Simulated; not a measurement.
# Ti2F10Ca2, r2SCAN: a self-consistent calculation at fixed positions

Program: an electronic-structure code (development build), plane waves with its own PAW datasets. The cell is strained, with displaced atoms. It was generated, and needn't be a real material.

## Input

Lengths are in Å, energies in eV and positions fractional. Keys for the starting density, mixing and convergence are left out.

```yaml
crystal:
  lattice:
    - [2.932935, 3.215862, 3.503537]
    - [3.050044, -3.438524, 3.617307]
    - [3.292316, 0.061889, -7.055671]
  atoms:
    - { symbol: Ti, position: [0.99118, 0.993282, 0.003443] }
    - { symbol: Ti, position: [0.985218, 0.031809, 0.500331] }
    - { symbol: F, position: [0.884221, 0.082946, 0.744566] }
    - { symbol: F, position: [0.085552, 0.922473, 0.235939] }
    - { symbol: F, position: [0.719771, 0.271169, 0.446906] }
    - { symbol: F, position: [0.707316, 0.279268, 0.051162] }
    - { symbol: F, position: [0.270207, 0.708319, 0.528342] }
    - { symbol: F, position: [0.282716, 0.718767, 0.979765] }
    - { symbol: F, position: [0.752053, 0.731583, 0.388867] }
    - { symbol: F, position: [0.161201, 0.250647, 0.101084] }
    - { symbol: F, position: [0.25632, 0.189501, 0.60728] }
    - { symbol: F, position: [0.7713, 0.747954, 0.884978] }
    - { symbol: Ca, position: [0.515793, 0.455356, 0.761587] }
    - { symbol: Ca, position: [0.462786, 0.491782, 0.203691] }
kpoints:
  mp_grid: { grid: [4, 4, 3], shift: [0.0, 0.5, 0.5] }
magnetization:
  spin_polarized: false
scf:
  occupations: { method: fermi_dirac }
  lower_state_search: "off"
hamiltonian:
  pseudopotentials: { kind: paw }
  xc: r2scan
basis:
  ecutwfc: 500
```

## Result

- Free energy: -16771.6347 eV per cell, -1197.9739 eV per atom (its zero depends on the PAW datasets)
- Energy extrapolated to zero smearing: -16771.4502 eV per cell
- Valence electrons: 114
- k-points at the start of the run: 24
- Spin: not polarised

Electrons near each atom are the smooth valence density's integral over a sphere (radii in Å: Ti 1.40, F 0.96, Ca 1.40). The spheres may overlap, only waves up to 11 Å⁻¹ are summed, and the values aren't ionic charges.

| Atom | Electrons |
|---|---|
| Ti 1 | 12.06 |
| Ti 2 | 11.86 |
| F 3 | 6.76 |
| F 4 | 6.80 |
| F 5 | 6.82 |
| F 6 | 6.84 |
| F 7 | 6.73 |
| F 8 | 6.81 |
| F 9 | 6.71 |
| F 10 | 6.79 |
| F 11 | 6.79 |
| F 12 | 6.75 |
| Ca 13 | 8.36 |
| Ca 14 | 8.66 |

Long-wave Fourier components of the smooth valence density, as its integral over the cell times exp(-iG·r), in electrons:

| h k l | d, Å | Re | Im |
|---|---|---|---|
| 0 0 1 | 7.059 | 3.43 | -1.89 |
| 0 1 0 | 5.340 | 11.9 | -3.71 |
| 1 0 0 | 5.107 | 13.5 | 2.23 |
| 0 1 -1 | 4.929 | -5.18 | -0.16 |
| 1 0 -1 | 4.766 | 3.57 | 1.61 |
| 1 1 -1 | 4.562 | 5.95 | 4.38 |
| 1 1 0 | 4.213 | 44.4 | 0.41 |
| 0 1 1 | 3.804 | -1.59 | 3.45 |
| 1 0 1 | 3.706 | -2.44 | -2.84 |
| 1 1 -2 | 3.538 | 13.0 | 2.58 |
| 0 0 2 | 3.530 | 18.3 | -4.58 |
| 0 1 -2 | 3.383 | 34.0 | 3.05 |
| 1 0 -2 | 3.336 | 37.8 | -1.41 |
| 1 -1 0 | 3.324 | 31.8 | 1.05 |

This state isn't known to be the ground state.
